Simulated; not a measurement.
# Se4Fe2Pd2, RPBE: a self-consistent calculation at fixed positions

Program: an electronic-structure code (development build), plane waves with its own PAW datasets. The cell is a known structure type with other elements put in, then strained and with its atoms displaced. It was generated, and needn't be a real material.

## Input

Lengths are in Å, energies in eV and positions fractional. Keys for the starting density, mixing and convergence are left out.

```yaml
crystal:
  lattice:
    - [-0.004827, 5.338288, 0.003273]
    - [5.334712, -0.004827, -0.008993]
    - [2.673886, 2.663476, -5.30683]
  atoms:
    - { symbol: Se, position: [0.357206, 0.356724, 0.741433] }
    - { symbol: Se, position: [0.654297, 0.147392, 0.239648] }
    - { symbol: Se, position: [0.903802, 0.895145, 0.729276] }
    - { symbol: Se, position: [0.105589, 0.615769, 0.255559] }
    - { symbol: Fe, position: [0.491463, 0.497251, 0.007341] }
    - { symbol: Fe, position: [0.24525, 0.75512, 0.496735] }
    - { symbol: Pd, position: [0.016139, 0.99388, 0.007459] }
    - { symbol: Pd, position: [0.74588, 0.250184, 0.492421] }
kpoints:
  mp_grid: { grid: [4, 4, 4], shift: [0.0, 0.0, 0.5] }
magnetization:
  spin_polarized: false
scf:
  occupations: { method: fermi_dirac }
  lower_state_search: "off"
hamiltonian:
  pseudopotentials: { kind: paw }
  xc: rpbe
basis:
  ecutwfc: 420
```

## Result

- Free energy: -44829.2131 eV per cell, -5603.6516 eV per atom (its zero depends on the PAW datasets)
- Energy extrapolated to zero smearing: -44829.0713 eV per cell
- Valence electrons: 132
- k-points at the start of the run: 32
- Spin: not polarised

Electrons near each atom are the smooth valence density's integral over a sphere (radii in Å: Se 1.40, Fe 1.40, Pd 1.40). The spheres may overlap, only waves up to 11 Å⁻¹ are summed, and the values aren't ionic charges.

| Atom | Electrons |
|---|---|
| Se 1 | 15.60 |
| Se 2 | 15.63 |
| Se 3 | 15.46 |
| Se 4 | 15.68 |
| Fe 5 | 15.67 |
| Fe 6 | 15.88 |
| Pd 7 | 17.94 |
| Pd 8 | 17.98 |

Long-wave Fourier components of the smooth valence density, as its integral over the cell times exp(-iG·r), in electrons:

| h k l | d, Å | Re | Im |
|---|---|---|---|
| 0 0 1 | 5.304 | -2.15 | -2.50 |
| 0 1 1 | 4.772 | 0.77 | 4.02 |
| 1 0 0 | 4.771 | 6.77 | -1.21 |
| 1 0 1 | 4.766 | 5.21 | -3.20 |
| 0 1 0 | 4.760 | 1.84 | -4.90 |
| 1 -1 0 | 3.777 | -0.09 | -3.56 |
| 1 1 1 | 3.770 | 0.07 | -5.01 |
| 1 -1 -1 | 3.081 | 44.1 | -43.7 |
| 1 1 2 | 3.075 | 48.8 | -43.4 |
| 1 -1 1 | 3.072 | 44.6 | 43.5 |
| 1 1 0 | 3.071 | 49.2 | 42.9 |
| 0 1 2 | 2.952 | 0.43 | 0.68 |
| 1 0 -1 | 2.950 | -6.24 | -1.15 |
| 1 0 2 | 2.946 | -2.69 | -1.58 |

This state isn't known to be the ground state.
